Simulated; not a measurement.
# LiCl4, r2SCAN: a self-consistent calculation at fixed positions

Program: an electronic-structure code (development build), plane waves with its own PAW datasets. The system is an isolated atom, molecule or cluster in a periodic box.

## Input

Lengths are in Å, energies in eV and positions fractional. Keys for the starting density, mixing and convergence are left out.

```yaml
crystal:
  lattice:
    - [14.203013, 0.0, 0.0]
    - [0.0, 14.203013, 0.0]
    - [0.0, 0.0, 14.203013]
  atoms:
    - { symbol: Li, position: [0.5, 0.5, 0.5] }
    - { symbol: Cl, position: [0.65361961, 0.5, 0.5] }
    - { symbol: Cl, position: [0.5, 0.65361961, 0.5] }
    - { symbol: Cl, position: [0.34638039, 0.5, 0.5] }
    - { symbol: Cl, position: [0.5, 0.34638039, 0.5] }
kpoints:
  mp_grid: { grid: [1, 1, 1], shift: [0.0, 0.0, 0.0] }
magnetization:
  spin_polarized: true
scf:
  occupations: { method: fermi_dirac }
hamiltonian:
  pseudopotentials: { kind: paw }
  xc: r2scan
basis:
  ecutwfc: 500
```

## Result

- Free energy: -4539.7267 eV per cell, -907.9453 eV per atom (its zero depends on the PAW datasets)
- Energy extrapolated to zero smearing: -4539.6419 eV per cell
- Valence electrons: 31
- k-points at the start of the run: 1 (the crystal's symmetry wasn't imposed)
- Spin: collinear
- Total spin moment of the cell: about 3.0 μB

Electrons near each atom are the smooth valence density's integral over a sphere (radii in Å: Li 1.40, Cl 1.28). The spheres may overlap, only waves up to 11 Å⁻¹ are summed, and the values aren't ionic charges. The spin moments are the program's own, from other spheres that don't overlap.

| Atom | Electrons | Spin moment, μB |
|---|---|---|
| Li 1 | 3.51 | 0.00 |
| Cl 2 | 5.96 | 0.52 |
| Cl 3 | 5.96 | 0.52 |
| Cl 4 | 5.96 | 0.52 |
| Cl 5 | 5.96 | 0.52 |

Long-wave Fourier components of the smooth valence density, as its integral over the cell times exp(-iG·r), in electrons:

| h k l | d, Å | Re | Im |
|---|---|---|---|
| 0 0 1 | 14.203 | -30.0 | 0.00 |
| 0 1 0 | 14.203 | -24.1 | 0.00 |
| 1 0 0 | 14.203 | -24.1 | 0.00 |
| 0 1 1 | 10.043 | 23.4 | 0.00 |
| 0 1 -1 | 10.043 | 23.4 | 0.00 |
| 1 0 1 | 10.043 | 23.4 | 0.00 |
| 1 0 -1 | 10.043 | 23.4 | 0.00 |
| 1 1 0 | 10.043 | 17.7 | 0.00 |
| 1 -1 0 | 10.043 | 17.7 | 0.00 |
| 1 1 1 | 8.200 | -17.1 | 0.00 |
| 1 1 -1 | 8.200 | -17.1 | 0.00 |
| 1 -1 1 | 8.200 | -17.1 | 0.00 |
| 1 -1 -1 | 8.200 | -17.1 | 0.00 |
| 0 0 2 | 7.101 | 27.1 | 0.00 |

This state isn't known to be the ground state.
